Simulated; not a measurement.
# NaF2, r2SCAN: a self-consistent calculation at fixed positions

Program: an electronic-structure code (development build), plane waves with its own PAW datasets. The cell is a known structure type with other elements put in, then strained and with its atoms displaced. It was generated, and needn't be a real material.

## Input

Lengths are in Å, energies in eV and positions fractional. Keys for the starting density, mixing and convergence are left out.

```yaml
crystal:
  lattice:
    - [-0.092566, 2.747635, 2.751669]
    - [2.777026, -0.071774, 2.730877]
    - [2.918707, 2.868525, -0.213456]
  atoms:
    - { symbol: Na, position: [0.985146, 0.065456, 0.959113] }
    - { symbol: F, position: [0.248305, 0.233754, 0.217507] }
    - { symbol: F, position: [0.755676, 0.766118, 0.73581] }
kpoints:
  mp_grid: { grid: [6, 6, 5], shift: [0.5, 0.5, 0.5] }
magnetization:
  spin_polarized: false
scf:
  occupations: { method: fermi_dirac }
  lower_state_search: "off"
hamiltonian:
  pseudopotentials: { kind: paw }
  xc: r2scan
basis:
  ecutwfc: 500
```

## Result

- Free energy: -3107.2616 eV per cell, -1035.7539 eV per atom (its zero depends on the PAW datasets)
- Energy extrapolated to zero smearing: -3107.1636 eV per cell
- Valence electrons: 23
- k-points at the start of the run: 90
- Spin: not polarised

Electrons near each atom are the smooth valence density's integral over a sphere (radii in Å: Na 1.40, F 0.96). The spheres may overlap, only waves up to 11 Å⁻¹ are summed, and the values aren't ionic charges.

| Atom | Electrons |
|---|---|
| Na 1 | 8.30 |
| F 2 | 6.51 |
| F 3 | 6.51 |

Long-wave Fourier components of the smooth valence density, as its integral over the cell times exp(-iG·r), in electrons:

| h k l | d, Å | Re | Im |
|---|---|---|---|
| 0 0 1 | 3.487 | 7.48 | 1.89 |
| 1 0 0 | 3.295 | 7.14 | 0.64 |
| 0 1 0 | 3.267 | 7.46 | -2.76 |
| 1 1 1 | 3.156 | 4.77 | -0.69 |
| 0 1 1 | 2.887 | -3.90 | -2.56 |
| 1 0 1 | 2.839 | -4.28 | 0.84 |
| 1 1 0 | 2.836 | -4.26 | -1.92 |
| 1 0 -1 | 2.110 | 13.7 | -2.23 |
| 0 1 -1 | 2.077 | 12.4 | -4.61 |
| 1 1 2 | 2.037 | 12.8 | 3.21 |
| 1 -1 0 | 2.011 | 12.6 | 2.49 |
| 1 2 1 | 1.946 | 11.9 | -1.40 |
| 2 1 1 | 1.943 | 12.6 | 1.07 |
| 0 1 2 | 1.794 | 3.44 | 0.05 |

This state isn't known to be the ground state.
